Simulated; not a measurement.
# Fe6Se2B4N6Na2, PBE: a self-consistent calculation at fixed positions

Program: an electronic-structure code (development build), plane waves with its own PAW datasets. The cell is a stack of two films. It was generated, and needn't be a real material.

## Input

Lengths are in Å, energies in eV and positions fractional. Keys for the starting density, mixing and convergence are left out.

```yaml
crystal:
  lattice:
    - [4.654654, -0.00167, -0.013493]
    - [-0.001831, 5.136738, 0.003267]
    - [-0.027955, 0.006172, 9.66818]
  atoms:
    - { symbol: Fe, position: [0.532944, 0.742312, 0.424527] }
    - { symbol: Fe, position: [0.535238, 0.719179, 0.083675] }
    - { symbol: Fe, position: [0.531103, 0.23508, 0.25646] }
    - { symbol: Fe, position: [0.038216, 0.068999, 0.419502] }
    - { symbol: Fe, position: [0.038722, 0.06777, 0.087891] }
    - { symbol: Fe, position: [0.028235, 0.575132, 0.250204] }
    - { symbol: Se, position: [0.766324, 0.890438, 0.253552] }
    - { symbol: Se, position: [0.277938, 0.392391, 0.423351] }
    - { symbol: B, position: [0.149186, 0.796883, 0.88912] }
    - { symbol: B, position: [0.652067, 0.457619, 0.864512] }
    - { symbol: B, position: [0.154372, 0.285706, 0.744859] }
    - { symbol: B, position: [0.649975, 0.438015, 0.590713] }
    - { symbol: "N", position: [0.768317, 0.708941, 0.902203] }
    - { symbol: "N", position: [0.244841, 0.523307, 0.839652] }
    - { symbol: "N", position: [0.78435, 0.385599, 0.722898] }
    - { symbol: "N", position: [0.280489, 0.347856, 0.616531] }
    - { symbol: "N", position: [0.669757, 0.219616, 0.962434] }
    - { symbol: "N", position: [0.169757, 0.005831, 0.79091] }
    - { symbol: Na, position: [0.168953, 0.774607, 0.598765] }
    - { symbol: Na, position: [0.66944, 0.935556, 0.732022] }
kpoints:
  mp_grid: { grid: [4, 4, 2], shift: [0.0, 0.0, 0.0] }
magnetization:
  spin_polarized: false
scf:
  occupations: { method: fermi_dirac }
  lower_state_search: "off"
hamiltonian:
  pseudopotentials: { kind: paw }
  xc: pbe
basis:
  ecutwfc: 420
```

## Result

- Free energy: -43705.7852 eV per cell, -2185.2893 eV per atom (its zero depends on the PAW datasets)
- Energy extrapolated to zero smearing: -43705.3738 eV per cell
- Valence electrons: 188
- k-points at the start of the run: 20
- Spin: not polarised

Electrons near each atom are the smooth valence density's integral over a sphere (radii in Å: Fe 1.40, Se 1.40, B 1.15, N 1.02, Na 1.40). The spheres may overlap, only waves up to 11 Å⁻¹ are summed, and the values aren't ionic charges.

| Atom | Electrons |
|---|---|
| Fe 1 | 16.14 |
| Fe 2 | 15.60 |
| Fe 3 | 15.99 |
| Fe 4 | 16.14 |
| Fe 5 | 15.37 |
| Fe 6 | 16.00 |
| Se 7 | 16.56 |
| Se 8 | 16.38 |
| B 9 | 3.63 |
| B 10 | 4.11 |
| B 11 | 4.25 |
| B 12 | 3.23 |
| N 13 | 4.96 |
| N 14 | 4.95 |
| N 15 | 5.17 |
| N 16 | 5.17 |
| N 17 | 4.59 |
| N 18 | 5.18 |
| Na 19 | 8.83 |
| Na 20 | 8.66 |

Long-wave Fourier components of the smooth valence density, as its integral over the cell times exp(-iG·r), in electrons:

| h k l | d, Å | Re | Im |
|---|---|---|---|
| 0 0 1 | 9.668 | -13.7 | -41.1 |
| 0 1 0 | 5.137 | 9.32 | 12.1 |
| 0 0 2 | 4.834 | -15.2 | 11.0 |
| 1 0 0 | 4.655 | -0.34 | -0.35 |
| 0 1 1 | 4.539 | 8.92 | 0.35 |
| 0 1 -1 | 4.534 | 5.19 | 10.2 |
| 1 0 -1 | 4.203 | -6.50 | 19.9 |
| 1 0 1 | 4.184 | 7.48 | 20.2 |
| 0 1 2 | 3.523 | 6.42 | -2.98 |
| 0 1 -2 | 3.518 | -6.61 | 11.2 |
| 1 -1 0 | 3.450 | 30.4 | 25.0 |
| 1 1 0 | 3.448 | 0.25 | 6.47 |
| 1 0 -2 | 3.363 | -7.20 | -16.9 |
| 1 0 2 | 3.343 | -1.08 | -23.1 |

This state isn't known to be the ground state.
